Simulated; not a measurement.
# I2Sr2O4H8, r2SCAN: a self-consistent calculation at fixed positions

Program: an electronic-structure code (development build), plane waves with its own PAW datasets. The cell is a known structure type with other elements put in, then strained and with its atoms displaced. It was generated, and needn't be a real material.

## Input

Lengths are in Å, energies in eV and positions fractional. Keys for the starting density, mixing and convergence are left out.

```yaml
crystal:
  lattice:
    - [6.249395, -0.047801, -0.00139]
    - [-3.162787, 6.636403, 0.254084]
    - [-1.066064, -2.913057, 6.481337]
  atoms:
    - { symbol: I, position: [0.130732, 0.875382, 0.22171] }
    - { symbol: I, position: [0.861432, 0.123042, 0.782031] }
    - { symbol: Sr, position: [0.811113, 0.639517, 0.479907] }
    - { symbol: Sr, position: [0.183553, 0.363116, 0.523307] }
    - { symbol: O, position: [0.376046, 0.51149, 0.280691] }
    - { symbol: O, position: [0.621695, 0.493965, 0.713389] }
    - { symbol: O, position: [0.215578, 0.723948, 0.710943] }
    - { symbol: O, position: [0.785434, 0.280807, 0.288622] }
    - { symbol: H, position: [0.380214, 0.847774, 0.735605] }
    - { symbol: H, position: [0.623502, 0.153483, 0.2739] }
    - { symbol: H, position: [0.211713, 0.751327, 0.851444] }
    - { symbol: H, position: [0.797127, 0.254718, 0.147228] }
    - { symbol: H, position: [0.274542, 0.376866, 0.154478] }
    - { symbol: H, position: [0.727524, 0.621464, 0.850235] }
    - { symbol: H, position: [0.350503, 0.628851, 0.28258] }
    - { symbol: H, position: [0.650956, 0.372136, 0.716169] }
kpoints:
  mp_grid: { grid: [4, 3, 3], shift: [0.5, 0.0, 0.5] }
magnetization:
  spin_polarized: false
scf:
  occupations: { method: gaussian, width: 0.2451 }
  lower_state_search: "off"
hamiltonian:
  pseudopotentials: { kind: paw }
  xc: r2scan
basis:
  ecutwfc: 500
```

## Result

- Free energy: -24573.8641 eV per cell, -1535.8665 eV per atom (its zero depends on the PAW datasets)
- Energy extrapolated to zero smearing: -24573.7875 eV per cell
- Valence electrons: 86
- k-points at the start of the run: 18
- Spin: not polarised

Electrons near each atom are the smooth valence density's integral over a sphere (radii in Å: I 1.40, Sr 1.40, O 0.95, H 0.66). The spheres may overlap, only waves up to 11 Å⁻¹ are summed, and the values aren't ionic charges.

| Atom | Electrons |
|---|---|
| I 1 | 15.12 |
| I 2 | 15.12 |
| Sr 3 | 8.09 |
| Sr 4 | 8.08 |
| O 5 | 6.05 |
| O 6 | 5.99 |
| O 7 | 6.03 |
| O 8 | 5.99 |
| H 9 | 1.01 |
| H 10 | 0.96 |
| H 11 | 1.01 |
| H 12 | 0.96 |
| H 13 | 0.95 |
| H 14 | 0.90 |
| H 15 | 1.11 |
| H 16 | 0.97 |

Long-wave Fourier components of the smooth valence density, as its integral over the cell times exp(-iG·r), in electrons:

| h k l | d, Å | Re | Im |
|---|---|---|---|
| 0 0 1 | 6.588 | -14.0 | 0.04 |
| 0 1 0 | 6.132 | -3.59 | 0.40 |
| 1 -1 0 | 5.678 | -0.30 | 0.18 |
| 0 1 -1 | 5.676 | 6.54 | -0.47 |
| 1 0 0 | 5.354 | 17.2 | 0.53 |
| 1 0 -1 | 4.960 | 15.2 | 0.63 |
| 1 -1 1 | 4.355 | -22.1 | -0.03 |
| 1 -1 -1 | 4.249 | 12.1 | 0.65 |
| 0 1 1 | 3.828 | 20.0 | -0.09 |
| 1 0 1 | 3.647 | -13.6 | -0.39 |
| 1 1 -1 | 3.556 | 8.61 | 0.56 |
| 1 -2 0 | 3.528 | -33.5 | -0.83 |
| 0 1 -2 | 3.502 | -17.3 | -1.15 |
| 1 -2 1 | 3.462 | -26.4 | -0.39 |

This state isn't known to be the ground state.
